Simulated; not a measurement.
# Pd9Lu3B3, r2SCAN: a self-consistent calculation at fixed positions

Program: an electronic-structure code (development build), plane waves with its own PAW datasets. The cell is a slab in vacuum. It was generated, and needn't be a real material.

## Input

Lengths are in Å, energies in eV and positions fractional. Keys for the starting density, mixing and convergence are left out.

```yaml
crystal:
  lattice:
    - [4.169443, 0.0, 0.0]
    - [-0.001018, 4.130603, 0.0]
    - [0.0, 0.0, 27.55961237]
  atoms:
    - { symbol: Pd, position: [0.465006, 0.055095, 0.31576449] }
    - { symbol: Pd, position: [0.511403, 0.990823, 0.46489847] }
    - { symbol: Pd, position: [0.476286, 0.053786, 0.61838759] }
    - { symbol: Pd, position: [0.477956, 0.530881, 0.38855925] }
    - { symbol: Pd, position: [0.52857, 0.506096, 0.54635004] }
    - { symbol: Pd, position: [0.469827, 0.540857, 0.69157767] }
    - { symbol: Pd, position: [0.022033, 0.497809, 0.31290034] }
    - { symbol: Pd, position: [0.995239, 0.482536, 0.46808355] }
    - { symbol: Pd, position: [0.031311, 0.545707, 0.62025552] }
    - { symbol: Lu, position: [0.978409, 0.002495, 0.39216723] }
    - { symbol: Lu, position: [0.985103, 0.014373, 0.5471766] }
    - { symbol: Lu, position: [0.984693, 0.004069, 0.69151582] }
    - { symbol: B, position: [0.537084, 0.480065, 0.30842234] }
    - { symbol: B, position: [0.535319, 0.52828, 0.46783032] }
    - { symbol: B, position: [0.502025, 0.535948, 0.61885144] }
kpoints:
  mp_grid: { grid: [4, 4, 1], shift: [0.5, 0.0, 0.0] }
magnetization:
  spin_polarized: false
scf:
  occupations: { method: fermi_dirac }
  lower_state_search: "off"
hamiltonian:
  pseudopotentials: { kind: paw }
  xc: r2scan
efield:
  axis: 3
  dipole_correction: true
  amplitude: 0.252
basis:
  ecutwfc: 500
```

## Result

- Free energy: -107577.2572 eV per cell, -7171.8171 eV per atom (its zero depends on the PAW datasets)
- Energy extrapolated to zero smearing: -107577.1477 eV per cell
- Valence electrons: 246
- k-points at the start of the run: 8
- Spin: not polarised

Electrons near each atom are the smooth valence density's integral over a sphere (radii in Å: Pd 1.40, Lu 1.40, B 1.15). The spheres may overlap, only waves up to 11 Å⁻¹ are summed, and the values aren't ionic charges.

| Atom | Electrons |
|---|---|
| Pd 1 | 17.64 |
| Pd 2 | 17.71 |
| Pd 3 | 17.79 |
| Pd 4 | 17.55 |
| Pd 5 | 17.71 |
| Pd 6 | 17.54 |
| Pd 7 | 17.51 |
| Pd 8 | 17.68 |
| Pd 9 | 17.81 |
| Lu 10 | 22.88 |
| Lu 11 | 22.90 |
| Lu 12 | 22.81 |
| B 13 | 3.35 |
| B 14 | 3.43 |
| B 15 | 3.62 |

Long-wave Fourier components of the smooth valence density, as its integral over the cell times exp(-iG·r), in electrons:

| h k l | d, Å | Re | Im |
|---|---|---|---|
| 0 0 1 | 27.560 | -171 | 7.78 |
| 0 0 2 | 13.780 | 23.0 | -5.41 |
| 0 0 3 | 9.187 | 57.4 | -2.55 |
| 0 0 4 | 6.890 | -29.9 | 3.83 |
| 0 0 5 | 5.512 | -23.5 | 3.99 |
| 0 0 6 | 4.593 | 20.9 | -10.7 |
| 1 0 0 | 4.169 | 11.8 | -3.16 |
| 0 1 0 | 4.131 | 11.1 | -1.62 |
| 1 0 1 | 4.122 | -8.80 | 3.58 |
| 1 0 -1 | 4.122 | -7.63 | -5.64 |
| 0 1 1 | 4.085 | -14.2 | 5.95 |
| 0 1 -1 | 4.085 | -2.76 | -4.09 |
| 1 0 2 | 3.991 | 0.29 | 6.33 |
| 1 0 -2 | 3.991 | 2.35 | 11.4 |

This state isn't known to be the ground state.
